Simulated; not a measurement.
# Cu3Ag3Ge3, a composed functional: a self-consistent calculation at fixed positions

Program: an electronic-structure code (development build), plane waves with its own PAW datasets. The cell is a known structure type with other elements put in, at an estimated volume. It was generated, and needn't be a real material.

## Input

Lengths are in Å, energies in eV and positions fractional. Keys for the starting density, mixing and convergence are left out.

```yaml
crystal:
  lattice:
    - [6.810307, 0.0, 0.0]
    - [-3.405153, 5.897903, 0.0]
    - [0.0, 0.0, 3.815958]
  atoms:
    - { symbol: Cu, position: [0.2585, 0.0, 0.5] }
    - { symbol: Cu, position: [0.7415, 0.7415, 0.5] }
    - { symbol: Cu, position: [0.0, 0.2585, 0.5] }
    - { symbol: Ag, position: [0.5863, 0.0, 0.0] }
    - { symbol: Ag, position: [0.4137, 0.4137, 0.0] }
    - { symbol: Ag, position: [0.0, 0.5863, 0.0] }
    - { symbol: Ge, position: [0.33333, 0.66667, 0.5] }
    - { symbol: Ge, position: [0.66667, 0.33333, 0.5] }
    - { symbol: Ge, position: [0.0, 0.0, 0.0] }
kpoints:
  mp_grid: { grid: [3, 3, 5], shift: [0.0, 0.0, 0.5] }
magnetization:
  spin_polarized: false
scf:
  occupations: { method: fermi_dirac }
  lower_state_search: "off"
hamiltonian:
  pseudopotentials: { kind: paw }
  xc: { exchange: rpbe, correlation: vwn5 }
basis:
  ecutwfc: 420
```

## Result

- Free energy: -55952.8848 eV per cell, -6216.9872 eV per atom (its zero depends on the PAW datasets)
- Energy extrapolated to zero smearing: -55952.8448 eV per cell
- Valence electrons: 156
- k-points at the start of the run: 9
- Spin: not polarised

Electrons near each atom are the smooth valence density's integral over a sphere (radii in Å: Cu 1.40, Ag 1.40, Ge 1.40). The spheres may overlap, only waves up to 11 Å⁻¹ are summed, and the values aren't ionic charges.

| Atom | Electrons |
|---|---|
| Cu 1 | 18.52 |
| Cu 2 | 18.52 |
| Cu 3 | 18.52 |
| Ag 4 | 18.03 |
| Ag 5 | 18.03 |
| Ag 6 | 18.03 |
| Ge 7 | 12.95 |
| Ge 8 | 12.95 |
| Ge 9 | 13.04 |

Long-wave Fourier components of the smooth valence density, as its integral over the cell times exp(-iG·r), in electrons:

| h k l | d, Å | Re | Im |
|---|---|---|---|
| 0 1 0 | 5.898 | 3.63 | 0.00 |
| 1 0 0 | 5.898 | 3.63 | 0.00 |
| 1 -1 0 | 5.898 | 3.63 | 0.00 |
| 0 0 1 | 3.816 | -15.0 | 0.00 |
| 1 1 0 | 3.405 | -3.01 | -6.00 |
| 1 -2 0 | 3.405 | -3.01 | -6.00 |
| 2 -1 0 | 3.405 | -3.01 | 6.00 |
| 0 1 1 | 3.204 | -2.77 | 0.00 |
| 0 1 -1 | 3.204 | -2.77 | 0.00 |
| 1 0 1 | 3.204 | -2.77 | 0.00 |
| 1 0 -1 | 3.204 | -2.77 | 0.00 |
| 1 -1 1 | 3.204 | -2.77 | 0.00 |
| 1 -1 -1 | 3.204 | -2.77 | 0.00 |
| 0 2 0 | 2.949 | 9.88 | 0.00 |

This state isn't known to be the ground state.
